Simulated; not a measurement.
# Ba4Br8, PBE with spin-orbit coupling: a self-consistent calculation at fixed positions

Program: an electronic-structure code (development build), plane waves with its own PAW datasets. The cell is strained, with displaced atoms. It was generated, and needn't be a real material.

## Input

Lengths are in Å, energies in eV and positions fractional. Keys for the starting density, mixing and convergence are left out.

```yaml
crystal:
  lattice:
    - [7.959568, -0.002097, 0.006638]
    - [-0.001257, 4.774371, 0.001349]
    - [0.007962, 0.0027, 9.546322]
  atoms:
    - { symbol: Ba, position: [0.242959, 0.253514, 0.127146] }
    - { symbol: Ba, position: [0.247937, 0.752944, 0.613193] }
    - { symbol: Ba, position: [0.752123, 0.26738, 0.379477] }
    - { symbol: Ba, position: [0.754402, 0.740555, 0.876436] }
    - { symbol: Br, position: [0.137388, 0.259459, 0.425978] }
    - { symbol: Br, position: [0.359545, 0.73022, 0.932693] }
    - { symbol: Br, position: [0.642921, 0.236285, 0.065918] }
    - { symbol: Br, position: [0.857415, 0.753598, 0.571263] }
    - { symbol: Br, position: [0.031053, 0.24538, 0.827825] }
    - { symbol: Br, position: [0.479431, 0.751936, 0.32338] }
    - { symbol: Br, position: [0.536967, 0.247887, 0.669541] }
    - { symbol: Br, position: [0.966932, 0.743075, 0.169942] }
kpoints:
  mp_grid: { grid: [3, 4, 2], shift: [0.0, 0.0, 0.5] }
magnetization:
  noncollinear: true
  spin_orbit: true
scf:
  occupations: { method: methfessel_paxton, width: 0.0111 }
hamiltonian:
  pseudopotentials: { kind: paw_fr }
  xc: pbe
basis:
  ecutwfc: 420
```

## Result

- Free energy: -46111.4252 eV per cell, -3842.6188 eV per atom (its zero depends on the PAW datasets)
- Energy extrapolated to zero smearing: -46111.4252 eV per cell
- Valence electrons: 96
- k-points at the start of the run: 12
- Spin: spinor wavefunctions, with every site's spin moment under 0.01 μB

Electrons near each atom are the smooth valence density's integral over a sphere (radii in Å: Ba 1.40, Br 1.40). The spheres may overlap, only waves up to 11 Å⁻¹ are summed, and the values aren't ionic charges.

| Atom | Electrons |
|---|---|
| Ba 1 | 7.38 |
| Ba 2 | 7.36 |
| Ba 3 | 7.38 |
| Ba 4 | 7.38 |
| Br 5 | 6.22 |
| Br 6 | 6.18 |
| Br 7 | 6.19 |
| Br 8 | 6.21 |
| Br 9 | 6.13 |
| Br 10 | 6.13 |
| Br 11 | 6.12 |
| Br 12 | 6.13 |

Long-wave Fourier components of the smooth valence density, as its integral over the cell times exp(-iG·r), in electrons:

| h k l | d, Å | Re | Im |
|---|---|---|---|
| 0 0 1 | 9.546 | -0.24 | -0.56 |
| 1 0 0 | 7.960 | 0.85 | 0.93 |
| 1 0 1 | 6.118 | -3.00 | -0.02 |
| 1 0 -1 | 6.108 | -1.75 | 0.00 |
| 0 1 0 | 4.774 | -1.39 | 0.00 |
| 0 0 2 | 4.773 | 2.98 | -0.09 |
| 0 1 1 | 4.271 | -6.81 | 0.47 |
| 0 1 -1 | 4.269 | 6.69 | -0.36 |
| 1 0 2 | 4.096 | -7.88 | -0.14 |
| 1 -1 0 | 4.095 | -0.04 | 0.40 |
| 1 1 0 | 4.093 | -0.35 | -0.26 |
| 1 0 -2 | 4.090 | 7.66 | -0.31 |
| 2 0 0 | 3.980 | -8.05 | -0.91 |
| 1 -1 1 | 3.764 | 4.80 | 1.02 |

This state isn't known to be the ground state.
